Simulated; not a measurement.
# Ru2Sb2Li, PBEsol: a self-consistent calculation at fixed positions

Program: an electronic-structure code (development build), plane waves with its own PAW datasets. The cell is a known structure type with other elements put in, at an estimated volume. It was generated, and needn't be a real material.

## Input

Lengths are in Å, energies in eV and positions fractional. Keys for the starting density, mixing and convergence are left out.

```yaml
crystal:
  lattice:
    - [4.392879, 0.0, 0.0]
    - [-2.196439, 3.804345, 0.0]
    - [0.0, 0.0, 7.226964]
  atoms:
    - { symbol: Ru, position: [0.3333, 0.6667, 0.6308] }
    - { symbol: Ru, position: [0.6667, 0.3333, 0.3692] }
    - { symbol: Sb, position: [0.6667, 0.3333, 0.7471] }
    - { symbol: Sb, position: [0.3333, 0.6667, 0.2529] }
    - { symbol: Li, position: [0.0, 0.0, 0.0] }
kpoints:
  mp_grid: { grid: [5, 5, 3], shift: [0.0, 0.0, 0.0] }
magnetization:
  spin_polarized: false
scf:
  occupations: { method: fermi_dirac }
  lower_state_search: "off"
hamiltonian:
  pseudopotentials: { kind: paw }
  xc: pbesol
basis:
  ecutwfc: 420
```

## Result

- Free energy: -24650.9514 eV per cell, -4930.1903 eV per atom (its zero depends on the PAW datasets)
- Energy extrapolated to zero smearing: -24650.8741 eV per cell
- Valence electrons: 65
- k-points at the start of the run: 24
- Spin: not polarised

Electrons near each atom are the smooth valence density's integral over a sphere (radii in Å: Ru 1.40, Sb 1.40, Li 1.40). The spheres may overlap, only waves up to 11 Å⁻¹ are summed, and the values aren't ionic charges.

| Atom | Electrons |
|---|---|
| Ru 1 | 14.95 |
| Ru 2 | 14.95 |
| Sb 3 | 13.20 |
| Sb 4 | 13.20 |
| Li 5 | 2.40 |

Long-wave Fourier components of the smooth valence density, as its integral over the cell times exp(-iG·r), in electrons:

| h k l | d, Å | Re | Im |
|---|---|---|---|
| 0 0 1 | 7.227 | -17.7 | 0.00 |
| 0 1 0 | 3.804 | -20.0 | 0.00 |
| 1 0 0 | 3.804 | -20.0 | 0.00 |
| 1 -1 0 | 3.804 | -20.0 | 0.00 |
| 0 0 2 | 3.614 | -20.0 | 0.00 |
| 0 1 1 | 3.366 | 12.5 | 0.00 |
| 0 1 -1 | 3.366 | 5.97 | 0.00 |
| 1 0 1 | 3.366 | 5.97 | 0.00 |
| 1 0 -1 | 3.366 | 12.5 | 0.00 |
| 1 -1 1 | 3.366 | 12.5 | 0.00 |
| 1 -1 -1 | 3.366 | 5.98 | 0.00 |
| 0 1 2 | 2.620 | 24.0 | 0.00 |
| 0 1 -2 | 2.620 | -3.79 | 0.00 |
| 1 0 2 | 2.620 | -3.79 | 0.00 |

This state isn't known to be the ground state.
